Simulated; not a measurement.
# Na2Ge2Au2, a composed functional: a self-consistent calculation at fixed positions

Program: an electronic-structure code (development build), plane waves with its own PAW datasets. The cell matches entry 1510167 of the Crystallography Open Database, at 1.008 times its volume per atom.

## Input

Lengths are in Å, energies in eV and positions fractional. Keys for the starting density, mixing and convergence are left out.

```yaml
crystal:
  lattice:
    - [-2.21722345, 3.62918664, 3.776099]
    - [2.21722345, -3.62918664, 3.776099]
    - [2.21722345, 3.62918664, -3.776099]
  atoms:
    - { symbol: Na, position: [0.5913, 0.5913, 0.0] }
    - { symbol: Na, position: [0.2201, 0.7201, 0.5] }
    - { symbol: Ge, position: [0.64643, 0.32323, 0.3232] }
    - { symbol: Ge, position: [3.0e-05, 0.32323, 0.6768] }
    - { symbol: Au, position: [0.2028, 0.0, 0.2028] }
    - { symbol: Au, position: [0.7972, 0.0, 0.7972] }
kpoints:
  mp_grid: { grid: [4, 5, 5], shift: [0.0, 0.0, 0.0] }
magnetization:
  spin_polarized: false
scf:
  occupations: { method: fermi_dirac }
  lower_state_search: "off"
hamiltonian:
  pseudopotentials: { kind: paw }
  xc: { exchange: { rpw86: 0.73, b88: 0.27 }, correlation: pbe }
basis:
  ecutwfc: 420
```

## Result

- Free energy: -38067.3757 eV per cell, -6344.5626 eV per atom (its zero depends on the PAW datasets)
- Energy extrapolated to zero smearing: -38067.3457 eV per cell
- Valence electrons: 84
- k-points at the start of the run: 51
- Spin: not polarised

Electrons near each atom are the smooth valence density's integral over a sphere (radii in Å: Na 1.40, Ge 1.40, Au 1.40). The spheres may overlap, only waves up to 11 Å⁻¹ are summed, and the values aren't ionic charges.

| Atom | Electrons |
|---|---|
| Na 1 | 8.34 |
| Na 2 | 8.34 |
| Ge 3 | 12.99 |
| Ge 4 | 12.99 |
| Au 5 | 17.92 |
| Au 6 | 17.93 |

Long-wave Fourier components of the smooth valence density, as its integral over the cell times exp(-iG·r), in electrons:

| h k l | d, Å | Re | Im |
|---|---|---|---|
| 0 1 -1 | 5.233 | 9.00 | 6.18 |
| 1 0 0 | 5.233 | 9.01 | 6.19 |
| 0 1 0 | 3.824 | 10.8 | -8.48 |
| 1 0 -1 | 3.824 | 10.8 | -8.48 |
| 0 0 1 | 3.784 | -1.58 | 0.00 |
| 1 -1 0 | 3.784 | -1.58 | 0.00 |
| 1 1 -1 | 3.776 | 10.8 | 8.00 |
| 1 -1 1 | 3.629 | -21.2 | 0.00 |
| 0 2 -1 | 2.673 | 19.4 | -9.81 |
| 1 1 0 | 2.673 | 19.4 | -9.81 |
| 1 1 -2 | 2.673 | 19.4 | -9.81 |
| 2 0 -1 | 2.673 | 19.4 | -9.81 |
| 0 1 -2 | 2.632 | -18.7 | 19.2 |
| 1 0 1 | 2.632 | -18.7 | 19.2 |

This state isn't known to be the ground state.
